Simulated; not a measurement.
# Ge2Fe6, PBE: a self-consistent calculation at fixed positions

Program: an electronic-structure code (development build), plane waves with its own PAW datasets. The cell is a slab in vacuum. It was generated, and needn't be a real material.

## Input

Lengths are in Å, energies in eV and positions fractional. Keys for the starting density, mixing and convergence are left out.

```yaml
crystal:
  lattice:
    - [3.849421, 0.0, 0.0]
    - [-0.220139, 3.797219, 0.0]
    - [0.0, 0.0, 19.688351]
  atoms:
    - { symbol: Ge, position: [0.972438, 0.005373, 0.154711] }
    - { symbol: Ge, position: [0.008503, 0.953779, 0.336106] }
    - { symbol: Fe, position: [0.518028, 0.528365, 0.150131] }
    - { symbol: Fe, position: [0.500329, 0.529754, 0.32565] }
    - { symbol: Fe, position: [0.076243, 0.553595, 0.04787] }
    - { symbol: Fe, position: [0.034877, 0.543212, 0.224784] }
    - { symbol: Fe, position: [0.473218, 0.984502, 0.046186] }
    - { symbol: Fe, position: [0.473498, 0.007544, 0.234484] }
kpoints:
  mp_grid: { grid: [5, 5, 1], shift: [0.0, 0.5, 0.0] }
magnetization:
  spin_polarized: false
scf:
  occupations: { method: fermi_dirac }
  lower_state_search: "off"
hamiltonian:
  pseudopotentials: { kind: paw }
  xc: pbe
basis:
  ecutwfc: 420
```

## Result

- Free energy: -35464.8785 eV per cell, -4433.1098 eV per atom (its zero depends on the PAW datasets)
- Energy extrapolated to zero smearing: -35464.4904 eV per cell
- Valence electrons: 124
- k-points at the start of the run: 13
- Spin: not polarised

Electrons near each atom are the smooth valence density's integral over a sphere (radii in Å: Ge 1.40, Fe 1.40). The spheres may overlap, only waves up to 11 Å⁻¹ are summed, and the values aren't ionic charges.

| Atom | Electrons |
|---|---|
| Ge 1 | 13.29 |
| Ge 2 | 12.81 |
| Fe 3 | 15.80 |
| Fe 4 | 15.42 |
| Fe 5 | 15.39 |
| Fe 6 | 16.01 |
| Fe 7 | 15.37 |
| Fe 8 | 15.86 |

Long-wave Fourier components of the smooth valence density, as its integral over the cell times exp(-iG·r), in electrons:

| h k l | d, Å | Re | Im |
|---|---|---|---|
| 0 0 1 | 19.688 | 37.1 | -90.9 |
| 0 0 2 | 9.844 | -29.2 | -27.7 |
| 0 0 3 | 6.563 | 8.41 | -1.41 |
| 0 0 4 | 4.922 | 3.56 | -18.9 |
| 0 0 5 | 3.938 | 5.63 | -3.30 |
| 1 0 0 | 3.843 | -5.44 | -10.3 |
| 0 1 0 | 3.797 | -2.86 | 15.9 |
| 1 0 1 | 3.772 | -6.73 | -2.12 |
| 1 0 -1 | 3.772 | 3.30 | -10.3 |
| 0 1 1 | 3.728 | 9.78 | 7.09 |
| 0 1 -1 | 3.728 | -11.7 | 1.25 |
| 1 0 2 | 3.580 | -0.42 | -2.38 |
| 1 0 -2 | 3.580 | 3.91 | -3.14 |
| 0 1 2 | 3.543 | 3.42 | 0.51 |

This state isn't known to be the ground state.
